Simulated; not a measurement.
# Cs2La2Cd2Te6, a composed functional: a self-consistent calculation at fixed positions

Program: an electronic-structure code (development build), plane waves with its own PAW datasets. The cell is a slab in vacuum. It was generated, and needn't be a real material.

## Input

Lengths are in Å, energies in eV and positions fractional. Keys for the starting density, mixing and convergence are left out.

```yaml
crystal:
  lattice:
    - [4.647447, 0.0, 0.0]
    - [0.080036, -12.133769, 0.0]
    - [0.0, 0.0, 18.266349]
  atoms:
    - { symbol: Cs, position: [0.798672, 0.753662, 0.0615] }
    - { symbol: Cs, position: [0.326354, 0.250992, 0.054264] }
    - { symbol: La, position: [0.321214, 0.507583, 0.289471] }
    - { symbol: La, position: [0.320395, 0.006694, 0.285885] }
    - { symbol: Cd, position: [0.820878, 0.753768, 0.322903] }
    - { symbol: Cd, position: [0.803639, 0.258591, 0.248652] }
    - { symbol: Te, position: [0.325336, 0.754249, 0.229359] }
    - { symbol: Te, position: [0.314753, 0.256772, 0.345627] }
    - { symbol: Te, position: [0.807172, 0.563859, 0.403857] }
    - { symbol: Te, position: [0.826296, 0.059295, 0.169449] }
    - { symbol: Te, position: [0.803642, 0.447721, 0.16965] }
    - { symbol: Te, position: [0.816112, 0.952981, 0.401966] }
kpoints:
  mp_grid: { grid: [4, 2, 1], shift: [0.5, 0.0, 0.0] }
magnetization:
  spin_polarized: false
scf:
  occupations: { method: fermi_dirac }
  lower_state_search: "off"
hamiltonian:
  pseudopotentials: { kind: paw }
  xc: { exchange: { pbe: 0.81, slater: 0.19 }, correlation: pbe }
basis:
  ecutwfc: 420
```

## Result

- Free energy: -81749.5001 eV per cell, -6812.4583 eV per atom (its zero depends on the PAW datasets)
- Energy extrapolated to zero smearing: -81749.4948 eV per cell
- Valence electrons: 176
- k-points at the start of the run: 4
- Spin: not polarised

Electrons near each atom are the smooth valence density's integral over a sphere (radii in Å: Cs 1.40, La 1.40, Cd 1.40, Te 1.40). The spheres may overlap, only waves up to 11 Å⁻¹ are summed, and the values aren't ionic charges.

| Atom | Electrons |
|---|---|
| Cs 1 | 6.67 |
| Cs 2 | 6.67 |
| La 3 | 8.16 |
| La 4 | 8.16 |
| Cd 5 | 18.76 |
| Cd 6 | 18.75 |
| Te 7 | 14.20 |
| Te 8 | 14.13 |
| Te 9 | 14.15 |
| Te 10 | 14.18 |
| Te 11 | 14.19 |
| Te 12 | 14.13 |

Long-wave Fourier components of the smooth valence density, as its integral over the cell times exp(-iG·r), in electrons:

| h k l | d, Å | Re | Im |
|---|---|---|---|
| 0 0 1 | 18.266 | -15.2 | -139 |
| 0 1 0 | 12.134 | -0.36 | -0.02 |
| 0 1 1 | 10.107 | -2.17 | -11.5 |
| 0 1 -1 | 10.107 | 2.33 | -12.3 |
| 0 0 2 | 9.133 | -61.7 | 25.6 |
| 0 1 2 | 7.297 | -14.6 | 6.63 |
| 0 1 -2 | 7.297 | 15.6 | 6.57 |
| 0 0 3 | 6.089 | 20.9 | 6.08 |
| 0 2 0 | 6.067 | -17.4 | 0.41 |
| 0 2 1 | 5.758 | -7.73 | 18.1 |
| 0 2 -1 | 5.758 | -9.92 | -15.8 |
| 0 1 3 | 5.442 | 8.28 | 9.54 |
| 0 1 -3 | 5.442 | -7.99 | 10.7 |
| 0 2 2 | 5.053 | 19.8 | -8.32 |

This state isn't known to be the ground state.
